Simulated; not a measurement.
# O4CuBaLa2, PBE +U: a self-consistent calculation at fixed positions

Program: an electronic-structure code (development build), plane waves with its own PAW datasets. The cell is a crystal's, with a point defect. It was generated, and needn't be a real material.

## Input

Lengths are in Å, energies in eV and positions fractional. Keys for the starting density, mixing and convergence are left out.

```yaml
crystal:
  lattice:
    - [3.720762, -0.062601, -0.025336]
    - [-0.062601, 3.825668, -0.055874]
    - [-0.06278, -0.138452, 9.482535]
  atoms:
    - { symbol: O, position: [0.509393, 0.495059, 0.007135] }
    - { symbol: Cu, position: [0.993161, 0.974487, 0.503485] }
    - { symbol: O, position: [0.522488, 0.983826, 0.506983] }
    - { symbol: Ba, position: [0.008725, 0.982152, 0.002284] }
    - { symbol: O, position: [0.011224, 0.015747, 0.290205] }
    - { symbol: O, position: [0.016464, 0.968909, 0.695899] }
    - { symbol: La, position: [0.502924, 0.476535, 0.312844] }
    - { symbol: La, position: [0.517039, 0.504752, 0.689454] }
kpoints:
  mp_grid: { grid: [5, 5, 2], shift: [0.0, 0.5, 0.5] }
magnetization:
  spin_polarized: true
scf:
  occupations: { method: gaussian, width: 0.0724 }
hamiltonian:
  pseudopotentials: { kind: paw }
  xc: pbe
  hubbard:
    projectors: atomic
    sites: [{ species: Cu, l: d, u_eff: 4.79 }]
    double_counting: amf
total_charge: 1
basis:
  ecutwfc: 420
```

## Result

- Free energy: -27364.7233 eV per cell, -3420.5904 eV per atom (its zero depends on the PAW datasets)
- Energy extrapolated to zero smearing: -27364.7224 eV per cell
- Valence electrons: 74
- k-points at the start of the run: 25
- Spin: collinear, with every site's spin moment under 0.01 μB

Electrons near each atom are the smooth valence density's integral over a sphere (radii in Å: O 0.95, Cu 1.40, Ba 1.40, La 1.40). The spheres may overlap, only waves up to 11 Å⁻¹ are summed, and the values aren't ionic charges.

| Atom | Electrons |
|---|---|
| O 1 | 5.55 |
| Cu 2 | 19.75 |
| O 3 | 5.74 |
| Ba 4 | 7.43 |
| O 5 | 5.59 |
| O 6 | 5.64 |
| La 7 | 8.10 |
| La 8 | 8.12 |

Eigenvalues of the Hubbard occupation matrices (spin up; spin down):

- Cu 2 3d: 0.83 0.96 0.99 0.99 0.99; 0.83 0.96 0.99 0.99 0.99

Long-wave Fourier components of the smooth valence density, as its integral over the cell times exp(-iG·r), in electrons:

| h k l | d, Å | Re | Im |
|---|---|---|---|
| 0 0 1 | 9.479 | -20.3 | 0.16 |
| 0 0 2 | 4.739 | 15.2 | -2.55 |
| 0 1 0 | 3.823 | 19.4 | 3.28 |
| 1 0 0 | 3.719 | 9.70 | 1.21 |
| 0 1 -1 | 3.582 | -17.3 | -3.03 |
| 0 1 1 | 3.510 | -21.9 | -2.14 |
| 1 0 -1 | 3.479 | -9.85 | -1.41 |
| 1 0 1 | 3.446 | -10.5 | -1.12 |
| 0 0 3 | 3.160 | 4.51 | 1.54 |
| 0 1 -2 | 3.019 | 14.5 | 4.42 |
| 1 0 -2 | 2.946 | 6.78 | 2.25 |
| 0 1 2 | 2.933 | 16.8 | 1.65 |
| 1 0 2 | 2.906 | 7.05 | 0.96 |
| 1 -1 0 | 2.711 | 31.5 | -3.39 |

This state isn't known to be the ground state.
